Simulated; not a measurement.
# PZn, r2SCAN: a self-consistent calculation at fixed positions

Program: an electronic-structure code (development build), plane waves with its own PAW datasets. The cell is a known structure type with other elements put in, at an estimated volume. It was generated, and needn't be a real material.

## Input

Lengths are in Å, energies in eV and positions fractional. Keys for the starting density, mixing and convergence are left out.

```yaml
crystal:
  lattice:
    - [0.0, 2.571919, 2.571919]
    - [2.571919, 0.0, 2.571919]
    - [2.571919, 2.571919, 0.0]
  atoms:
    - { symbol: P, position: [0.0, 0.0, 0.0] }
    - { symbol: Zn, position: [0.5, 0.5, 0.5] }
kpoints:
  mp_grid: { grid: [6, 6, 6], shift: [0.0, 0.0, 0.0] }
magnetization:
  spin_polarized: false
scf:
  occupations: { method: fermi_dirac }
  lower_state_search: "off"
hamiltonian:
  pseudopotentials: { kind: paw }
  xc: r2scan
basis:
  ecutwfc: 500
```

## Result

- Free energy: -4084.5709 eV per cell, -2042.2855 eV per atom (its zero depends on the PAW datasets)
- Energy extrapolated to zero smearing: -4084.5496 eV per cell
- Valence electrons: 17
- k-points at the start of the run: 16
- Spin: not polarised

Electrons near each atom are the smooth valence density's integral over a sphere (radii in Å: P 1.39, Zn 1.40). The spheres may overlap, only waves up to 11 Å⁻¹ are summed, and the values aren't ionic charges.

| Atom | Electrons |
|---|---|
| P 1 | 4.45 |
| Zn 2 | 11.24 |

Long-wave Fourier components of the smooth valence density, as its integral over the cell times exp(-iG·r), in electrons:

| h k l | d, Å | Re | Im |
|---|---|---|---|
| 1 1 1 | 2.970 | -6.65 | 0.00 |
| 0 0 1 | 2.970 | -6.65 | 0.00 |
| 0 1 0 | 2.970 | -6.65 | 0.00 |
| 1 0 0 | 2.970 | -6.65 | 0.00 |
| 0 1 1 | 2.572 | 8.79 | 0.00 |
| 1 0 1 | 2.572 | 8.79 | 0.00 |
| 1 1 0 | 2.572 | 8.79 | 0.00 |
| 1 1 2 | 1.819 | 5.96 | 0.00 |
| 1 2 1 | 1.819 | 5.96 | 0.00 |
| 1 -1 0 | 1.819 | 5.96 | 0.00 |
| 2 1 1 | 1.819 | 5.96 | 0.00 |
| 0 1 -1 | 1.819 | 5.96 | 0.00 |
| 1 0 -1 | 1.819 | 5.96 | 0.00 |
| 0 1 2 | 1.551 | -5.23 | 0.00 |

This state isn't known to be the ground state.
